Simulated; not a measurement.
# SiGa2Er3V3, PBE: a self-consistent calculation at fixed positions

Program: an electronic-structure code (development build), plane waves with its own PAW datasets. The cell is a known structure type with other elements put in, at an estimated volume. It was generated, and needn't be a real material.

## Input

Lengths are in Å, energies in eV and positions fractional. Keys for the starting density, mixing and convergence are left out.

```yaml
crystal:
  lattice:
    - [3.42153774, 5.92627616, 0.0]
    - [-3.42153774, 5.92627616, 0.0]
    - [0.0, 0.0, 4.17253451]
  atoms:
    - { symbol: Si, position: [0.0, 0.0, 0.5] }
    - { symbol: Ga, position: [0.3333, 0.3334, 0.0] }
    - { symbol: Ga, position: [0.6667, 0.6666, 0.0] }
    - { symbol: Er, position: [0.569, 0.431, 0.5], spin: 3.0 }
    - { symbol: Er, position: [0.431, 0.0, 0.5], spin: 3.0 }
    - { symbol: Er, position: [0.0, 0.569, 0.5], spin: 3.0 }
    - { symbol: V, position: [0.261, 0.739, 0.0], spin: 2.0 }
    - { symbol: V, position: [0.739, 0.0, 0.0], spin: 2.0 }
    - { symbol: V, position: [0.0, 0.261, 0.0], spin: 2.0 }
kpoints:
  mp_grid: { grid: [3, 3, 4], shift: [0.0, 0.0, 0.0] }
magnetization:
  spin_polarized: true
scf:
  occupations: { method: fermi_dirac }
hamiltonian:
  pseudopotentials: { kind: paw }
  xc: pbe
basis:
  ecutwfc: 420
```

## Result

- Free energy: -53201.2542 eV per cell, -5911.2505 eV per atom (its zero depends on the PAW datasets)
- Energy extrapolated to zero smearing: -53200.9581 eV per cell
- Valence electrons: 135
- k-points at the start of the run: 19 (the crystal's symmetry wasn't imposed)
- Spin: collinear
- Total spin moment of the cell: about 0.5 μB

Electrons near each atom are the smooth valence density's integral over a sphere (radii in Å: Si 1.40, Ga 1.40, Er 1.40, V 1.40). The spheres may overlap, only waves up to 11 Å⁻¹ are summed, and the values aren't ionic charges. The spin moments are the program's own, from other spheres that don't overlap.

| Atom | Electrons | Spin moment, μB |
|---|---|---|
| Si 1 | 3.36 | 0.08 |
| Ga 2 | 12.46 | 0.03 |
| Ga 3 | 12.46 | 0.03 |
| Er 4 | 20.06 | 2.53 |
| Er 5 | 20.06 | 2.53 |
| Er 6 | 20.06 | 2.53 |
| V 7 | 12.10 | -1.83 |
| V 8 | 12.10 | -1.83 |
| V 9 | 12.10 | -1.83 |

Long-wave Fourier components of the smooth valence density, as its integral over the cell times exp(-iG·r), in electrons:

| h k l | d, Å | Re | Im |
|---|---|---|---|
| 1 0 0 | 5.926 | -14.7 | 0.00 |
| 0 1 0 | 5.926 | -14.7 | 0.00 |
| 1 1 0 | 5.926 | -14.7 | 0.00 |
| 0 0 1 | 4.173 | -2.17 | 0.00 |
| 1 -1 0 | 3.421 | -7.50 | -5.70 |
| 1 2 0 | 3.421 | -7.49 | -5.70 |
| 2 1 0 | 3.421 | -7.49 | 5.70 |
| 0 1 1 | 3.412 | 9.23 | 0.00 |
| 0 1 -1 | 3.412 | 9.23 | 0.00 |
| 1 0 1 | 3.412 | 9.24 | 0.00 |
| 1 0 -1 | 3.412 | 9.23 | 0.00 |
| 1 1 1 | 3.412 | 9.23 | 0.00 |
| 1 1 -1 | 3.412 | 9.24 | 0.00 |
| 2 0 0 | 2.963 | 16.9 | 0.00 |

A later search on this cell and these settings reached a state 2.0 meV per atom lower, so the state above isn't the ground state. An open f shell has many self-consistent states, and a run often ends in a higher one.
